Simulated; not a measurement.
# MgO5H2CaSi, r2SCAN: a self-consistent calculation at fixed positions

Program: an electronic-structure code (development build), plane waves with its own PAW datasets. The cell is a stack of two films. It was generated, and needn't be a real material.

## Input

Lengths are in Å, energies in eV and positions fractional. Keys for the starting density, mixing and convergence are left out.

```yaml
crystal:
  lattice:
    - [3.394309, -0.011544, -0.086387]
    - [0.01435, -4.095635, 0.041502]
    - [-0.178134, -0.068848, 7.038065]
  atoms:
    - { symbol: Mg, position: [0.162501, 0.760487, 0.205438] }
    - { symbol: O, position: [0.638165, 0.557967, 0.061516] }
    - { symbol: O, position: [0.699891, 0.958852, 0.332893] }
    - { symbol: H, position: [0.725232, 0.339607, 0.05521] }
    - { symbol: H, position: [0.608038, 0.178259, 0.372393] }
    - { symbol: Ca, position: [0.803972, 0.739091, 0.604697] }
    - { symbol: O, position: [0.316852, 0.764409, 0.834452] }
    - { symbol: O, position: [0.82326, 0.250326, 0.833917] }
    - { symbol: O, position: [0.319183, 0.256122, 0.605826] }
    - { symbol: Si, position: [0.31199, 0.279986, 0.832944] }
kpoints:
  mp_grid: { grid: [5, 5, 3], shift: [0.0, 0.0, 0.5] }
magnetization:
  spin_polarized: false
scf:
  occupations: { method: fermi_dirac }
  lower_state_search: "off"
hamiltonian:
  pseudopotentials: { kind: paw }
  xc: r2scan
basis:
  ecutwfc: 500
```

## Result

- Free energy: -7265.7837 eV per cell, -726.5784 eV per atom (its zero depends on the PAW datasets)
- Energy extrapolated to zero smearing: -7265.7832 eV per cell
- Valence electrons: 56
- k-points at the start of the run: 38
- Spin: not polarised

Electrons near each atom are the smooth valence density's integral over a sphere (radii in Å: Mg 1.40, O 0.95, H 0.66, Ca 1.40, Si 1.40). The spheres may overlap, only waves up to 11 Å⁻¹ are summed, and the values aren't ionic charges.

| Atom | Electrons |
|---|---|
| Mg 1 | 9.13 |
| O 2 | 5.92 |
| O 3 | 5.92 |
| H 4 | 1.17 |
| H 5 | 0.97 |
| Ca 6 | 8.71 |
| O 7 | 5.74 |
| O 8 | 5.97 |
| O 9 | 5.87 |
| Si 10 | 6.02 |

Long-wave Fourier components of the smooth valence density, as its integral over the cell times exp(-iG·r), in electrons:

| h k l | d, Å | Re | Im |
|---|---|---|---|
| 0 0 1 | 7.030 | 1.07 | 4.81 |
| 0 1 0 | 4.095 | 0.12 | 10.0 |
| 0 1 1 | 3.570 | 2.20 | -1.86 |
| 0 0 2 | 3.515 | -7.74 | -4.35 |
| 0 1 -1 | 3.508 | -15.2 | 4.60 |
| 1 0 0 | 3.391 | -1.59 | 3.33 |
| 1 0 -1 | 3.117 | -0.82 | -0.78 |
| 1 0 1 | 2.995 | -0.91 | -2.61 |
| 0 1 2 | 2.694 | -0.56 | 2.47 |
| 0 1 -2 | 2.641 | -10.7 | -12.1 |
| 1 1 0 | 2.622 | 3.88 | 2.59 |
| 1 -1 0 | 2.602 | -1.43 | -2.63 |
| 1 0 -2 | 2.505 | -1.16 | 6.97 |
| 1 -1 -1 | 2.482 | -6.54 | -4.13 |

This state isn't known to be the ground state.
